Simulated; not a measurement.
# LuS2Na, a composed functional: a self-consistent calculation at fixed positions

Program: an electronic-structure code (development build), plane waves with its own PAW datasets. The cell is strained, with displaced atoms. It was generated, and needn't be a real material.

## Input

Lengths are in Å, energies in eV and positions fractional. Keys for the starting density, mixing and convergence are left out.

```yaml
crystal:
  lattice:
    - [1.90003, 3.54004, 0.168498]
    - [-1.924705, 3.554287, 0.128267]
    - [0.076206, -2.075253, 6.464786]
  atoms:
    - { symbol: Lu, position: [0.059267, 0.959691, 0.030178] }
    - { symbol: S, position: [0.310281, 0.188541, 0.780147] }
    - { symbol: S, position: [0.699107, 0.722776, 0.184896] }
    - { symbol: Na, position: [0.500194, 0.508364, 0.510149] }
kpoints:
  mp_grid: { grid: [5, 5, 3], shift: [0.0, 0.5, 0.0] }
magnetization:
  spin_polarized: false
scf:
  occupations: { method: fermi_dirac }
  lower_state_search: "off"
hamiltonian:
  pseudopotentials: { kind: paw }
  xc: { exchange: { rpbe: 0.76, rpw86: 0.24 }, correlation: lda }
basis:
  ecutwfc: 420
```

## Result

- Free energy: -18200.0356 eV per cell, -4550.0089 eV per atom (its zero depends on the PAW datasets)
- Energy extrapolated to zero smearing: -18200.0356 eV per cell
- Valence electrons: 46
- k-points at the start of the run: 38
- Spin: not polarised

Electrons near each atom are the smooth valence density's integral over a sphere (radii in Å: Lu 1.40, S 1.32, Na 1.40). The spheres may overlap, only waves up to 11 Å⁻¹ are summed, and the values aren't ionic charges.

| Atom | Electrons |
|---|---|
| Lu 1 | 23.05 |
| S 2 | 5.44 |
| S 3 | 5.70 |
| Na 4 | 8.23 |

Long-wave Fourier components of the smooth valence density, as its integral over the cell times exp(-iG·r), in electrons:

| h k l | d, Å | Re | Im |
|---|---|---|---|
| 0 0 1 | 6.545 | 17.0 | -3.27 |
| 1 1 -1 | 3.430 | 11.1 | 1.16 |
| 1 1 0 | 3.423 | 18.9 | -4.23 |
| 0 1 0 | 3.340 | 11.4 | 5.15 |
| 1 0 0 | 3.337 | 7.73 | -6.54 |
| 0 0 2 | 3.272 | 18.5 | -8.74 |
| 0 1 -1 | 3.171 | 17.4 | 6.75 |
| 1 0 -1 | 3.116 | 18.2 | -1.99 |
| 1 0 1 | 2.848 | 24.6 | -8.94 |
| 0 1 1 | 2.811 | 27.5 | 2.12 |
| 1 1 -2 | 2.759 | 26.6 | 4.84 |
| 1 1 1 | 2.748 | 6.91 | -5.05 |
| 0 1 -2 | 2.533 | 3.77 | 8.50 |
| 1 0 -2 | 2.478 | 8.25 | -0.48 |

This state isn't known to be the ground state.
